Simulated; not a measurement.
# PdMn3N, PBE with spin-orbit coupling: a self-consistent calculation at fixed positions

Program: an electronic-structure code (development build), plane waves with its own PAW datasets. The cell is strained, with displaced atoms. It was generated, and needn't be a real material.

## Input

Lengths are in Å, energies in eV and positions fractional. Keys for the starting density, mixing and convergence are left out.

```yaml
crystal:
  lattice:
    - [4.052286, 0.028329, -0.020546]
    - [0.028329, 4.070165, -0.023067]
    - [-0.020546, -0.023067, 4.018542]
  atoms:
    - { symbol: Pd, position: [0.038196, 0.039507, 0.998832], spin: 1, spin_axis: [0.99996, 0.00699, -0.00507] }
    - { symbol: Mn, position: [0.017671, 0.511672, 0.485332], spin: 4.5, spin_axis: [0.99996, 0.00699, -0.00507] }
    - { symbol: Mn, position: [0.510989, 0.963948, 0.503277], spin: 4.5, spin_axis: [0.99996, 0.00699, -0.00507] }
    - { symbol: Mn, position: [0.486633, 0.45817, 0.976607], spin: 4.5, spin_axis: [0.99996, 0.00699, -0.00507] }
    - { symbol: "N", position: [0.525933, 0.516712, 0.536925] }
kpoints:
  mp_grid: { grid: [5, 5, 5], shift: [0.0, 0.5, 0.5] }
magnetization:
  noncollinear: true
  spin_orbit: true
scf:
  occupations: { method: fermi_dirac }
hamiltonian:
  pseudopotentials: { kind: paw_fr }
  xc: pbe
basis:
  ecutwfc: 420
```

## Result

- Free energy: -19056.6175 eV per cell, -3811.3235 eV per atom (its zero depends on the PAW datasets)
- Energy extrapolated to zero smearing: -19056.5714 eV per cell
- Valence electrons: 68
- k-points at the start of the run: 125
- Spin: spinor wavefunctions
- Total spin moment of the cell: about (0.2, -0.1, -0.4) μB

Electrons near each atom are the smooth valence density's integral over a sphere (radii in Å: Pd 1.40, Mn 1.40, N 1.02). The spheres may overlap, only waves up to 11 Å⁻¹ are summed, and the values aren't ionic charges. The spin moments are the program's own, under a smooth weight round each atom that overlaps its neighbours', so an atom can show some of a neighbour's spin and they needn't add up to the total.

| Atom | Electrons | Spin moment (x, y, z), μB |
|---|---|---|
| Pd 1 | 17.32 | 0.03, -0.04, -0.01 |
| Mn 2 | 14.53 | 0.19, 1.08, -2.87 |
| Mn 3 | 14.69 | -1.81, 1.14, 2.14 |
| Mn 4 | 14.82 | 1.80, -2.31, 0.38 |
| N 5 | 5.15 | 0.03, -0.05, 0.04 |

Long-wave Fourier components of the smooth valence density, as its integral over the cell times exp(-iG·r), in electrons:

| h k l | d, Å | Re | Im |
|---|---|---|---|
| 0 1 0 | 4.070 | -2.23 | -2.58 |
| 1 0 0 | 4.052 | -2.30 | -4.23 |
| 0 0 1 | 4.018 | -1.91 | 1.94 |
| 1 1 0 | 2.892 | 2.67 | -2.50 |
| 0 1 -1 | 2.876 | 4.24 | -7.74 |
| 1 0 -1 | 2.868 | 4.24 | -0.32 |
| 1 -1 0 | 2.852 | 4.63 | 1.45 |
| 0 1 1 | 2.843 | 4.87 | -9.67 |
| 1 0 1 | 2.839 | 3.99 | -6.87 |
| 1 1 -1 | 2.364 | 30.9 | -3.38 |
| 1 1 1 | 2.330 | 30.4 | 1.59 |
| 1 -1 1 | 2.326 | 31.9 | -1.58 |
| 1 -1 -1 | 2.325 | 31.4 | -6.69 |
| 0 2 0 | 2.035 | 29.7 | 2.01 |

This state isn't known to be the ground state.
